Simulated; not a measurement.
# Al2B2O6CeAu2Si2, revPBE: a self-consistent calculation at fixed positions

Program: an electronic-structure code (development build), plane waves with its own PAW datasets. The cell is a stack of two films. It was generated, and needn't be a real material.

## Input

Lengths are in Å, energies in eV and positions fractional. Keys for the starting density, mixing and convergence are left out.

```yaml
crystal:
  lattice:
    - [4.346338, -0.014597, 0.025239]
    - [-2.155929, -5.171585, -0.00018]
    - [0.049766, -0.020769, 8.663834]
  atoms:
    - { symbol: Al, position: [0.684945, 0.896941, 0.258114] }
    - { symbol: Al, position: [0.381803, 0.287237, 0.059545] }
    - { symbol: B, position: [0.03033, 0.59126, 0.158364] }
    - { symbol: B, position: [0.347387, 0.20122, 0.358715] }
    - { symbol: O, position: [0.71713, 0.59333, 0.160425] }
    - { symbol: O, position: [0.156017, 0.527972, 0.038838] }
    - { symbol: O, position: [0.21937, 0.663763, 0.283891] }
    - { symbol: O, position: [0.642227, 0.20116, 0.362509] }
    - { symbol: O, position: [0.605665, 0.051073, 0.083313] }
    - { symbol: O, position: [0.148799, 0.13468, 0.239525] }
    - { symbol: Ce, position: [0.948281, 0.159979, 0.694732] }
    - { symbol: Au, position: [0.231462, 0.738208, 0.569205] }
    - { symbol: Au, position: [0.65709, 0.58156, 0.817019] }
    - { symbol: Si, position: [0.664167, 0.592898, 0.52909] }
    - { symbol: Si, position: [0.228279, 0.721487, 0.860331] }
kpoints:
  mp_grid: { grid: [5, 4, 2], shift: [0.0, 0.0, 0.0] }
magnetization:
  spin_polarized: false
scf:
  occupations: { method: fermi_dirac }
  lower_state_search: "off"
hamiltonian:
  pseudopotentials: { kind: paw }
  xc: revpbe
basis:
  ecutwfc: 420
```

## Result

- Free energy: -38985.8212 eV per cell, -2599.0547 eV per atom (its zero depends on the PAW datasets)
- Energy extrapolated to zero smearing: -38985.6502 eV per cell
- Valence electrons: 106
- k-points at the start of the run: 22
- Spin: not polarised

Electrons near each atom are the smooth valence density's integral over a sphere (radii in Å: Al 1.40, B 1.15, O 0.95, Ce 1.40, Au 1.40, Si 1.40). The spheres may overlap, only waves up to 11 Å⁻¹ are summed, and the values aren't ionic charges.

| Atom | Electrons |
|---|---|
| Al 1 | 3.12 |
| Al 2 | 2.88 |
| B 3 | 6.04 |
| B 4 | 4.99 |
| O 5 | 5.96 |
| O 6 | 6.09 |
| O 7 | 5.94 |
| O 8 | 5.93 |
| O 9 | 5.70 |
| O 10 | 6.02 |
| Ce 11 | 9.26 |
| Au 12 | 18.14 |
| Au 13 | 18.24 |
| Si 14 | 3.62 |
| Si 15 | 3.97 |

Long-wave Fourier components of the smooth valence density, as its integral over the cell times exp(-iG·r), in electrons:

| h k l | d, Å | Re | Im |
|---|---|---|---|
| 0 0 1 | 8.663 | -2.55 | 4.12 |
| 0 1 0 | 5.179 | -15.7 | 16.8 |
| 0 1 1 | 4.454 | -19.6 | -13.7 |
| 0 1 -1 | 4.436 | 1.90 | 4.20 |
| 0 0 2 | 4.332 | -11.6 | -9.27 |
| 1 0 0 | 4.017 | -2.75 | -3.07 |
| 1 -1 0 | 3.998 | -8.93 | -1.73 |
| 1 0 1 | 3.662 | -11.3 | 13.5 |
| 1 -1 1 | 3.642 | 10.5 | 9.75 |
| 1 0 -1 | 3.627 | 3.26 | 13.6 |
| 1 -1 -1 | 3.618 | 13.7 | -8.63 |
| 0 1 2 | 3.330 | 8.70 | 0.54 |
| 0 1 -2 | 3.315 | -4.34 | 12.1 |
| 1 0 2 | 2.964 | -12.0 | -20.4 |

This state isn't known to be the ground state.
